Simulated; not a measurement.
# O2SeGdPr, PBE: a self-consistent calculation at fixed positions

Program: an electronic-structure code (development build), plane waves with its own PAW datasets. The cell is a crystal's, with a point defect. It was generated, and needn't be a real material.

## Input

Lengths are in Å, energies in eV and positions fractional. Keys for the starting density, mixing and convergence are left out.

```yaml
crystal:
  lattice:
    - [3.910817, 0.054033, 0.050359]
    - [-1.908615, 3.284638, 0.012672]
    - [0.08832, 0.076655, 6.90688]
  atoms:
    - { symbol: O, position: [0.337347, 0.747371, 0.628511] }
    - { symbol: O, position: [0.641837, 0.353804, 0.369605] }
    - { symbol: Se, position: [0.021368, 0.007485, 0.978299] }
    - { symbol: Gd, position: [0.289464, 0.708224, 0.277165] }
    - { symbol: Pr, position: [0.654723, 0.343067, 0.736901] }
kpoints:
  mp_grid: { grid: [5, 5, 3], shift: [0.5, 0.5, 0.5] }
magnetization:
  spin_polarized: false
scf:
  occupations: { method: fermi_dirac }
  lower_state_search: "off"
hamiltonian:
  pseudopotentials: { kind: paw }
  xc: pbe
basis:
  ecutwfc: 420
```

## Result

- Free energy: -22872.1909 eV per cell, -4574.4382 eV per atom (its zero depends on the PAW datasets)
- Energy extrapolated to zero smearing: -22871.6165 eV per cell
- Valence electrons: 59
- k-points at the start of the run: 38
- Spin: not polarised

Electrons near each atom are the smooth valence density's integral over a sphere (radii in Å: O 0.95, Se 1.40, Gd 1.40, Pr 1.40). The spheres may overlap, only waves up to 11 Å⁻¹ are summed, and the values aren't ionic charges.

| Atom | Electrons |
|---|---|
| O 1 | 5.68 |
| O 2 | 5.65 |
| Se 3 | 15.29 |
| Gd 4 | 15.92 |
| Pr 5 | 10.60 |

Long-wave Fourier components of the smooth valence density, as its integral over the cell times exp(-iG·r), in electrons:

| h k l | d, Å | Re | Im |
|---|---|---|---|
| 0 0 1 | 6.904 | 3.18 | -2.95 |
| 0 0 2 | 3.452 | -6.80 | 6.10 |
| 1 0 0 | 3.407 | -0.52 | -7.75 |
| 1 -1 0 | 3.326 | -6.03 | -3.53 |
| 0 1 0 | 3.310 | 2.11 | 6.11 |
| 1 0 1 | 3.096 | 5.93 | 1.38 |
| 1 0 -1 | 3.016 | 24.3 | -1.12 |
| 0 1 1 | 3.011 | 22.4 | 0.56 |
| 1 -1 1 | 3.009 | 21.4 | 6.43 |
| 1 -1 -1 | 2.984 | 10.5 | -6.52 |
| 0 1 -1 | 2.959 | 4.68 | -5.59 |
| 1 0 2 | 2.466 | 10.9 | 5.18 |
| 0 1 2 | 2.416 | 16.9 | -5.07 |
| 1 -1 2 | 2.408 | 21.4 | 1.58 |

This state isn't known to be the ground state.
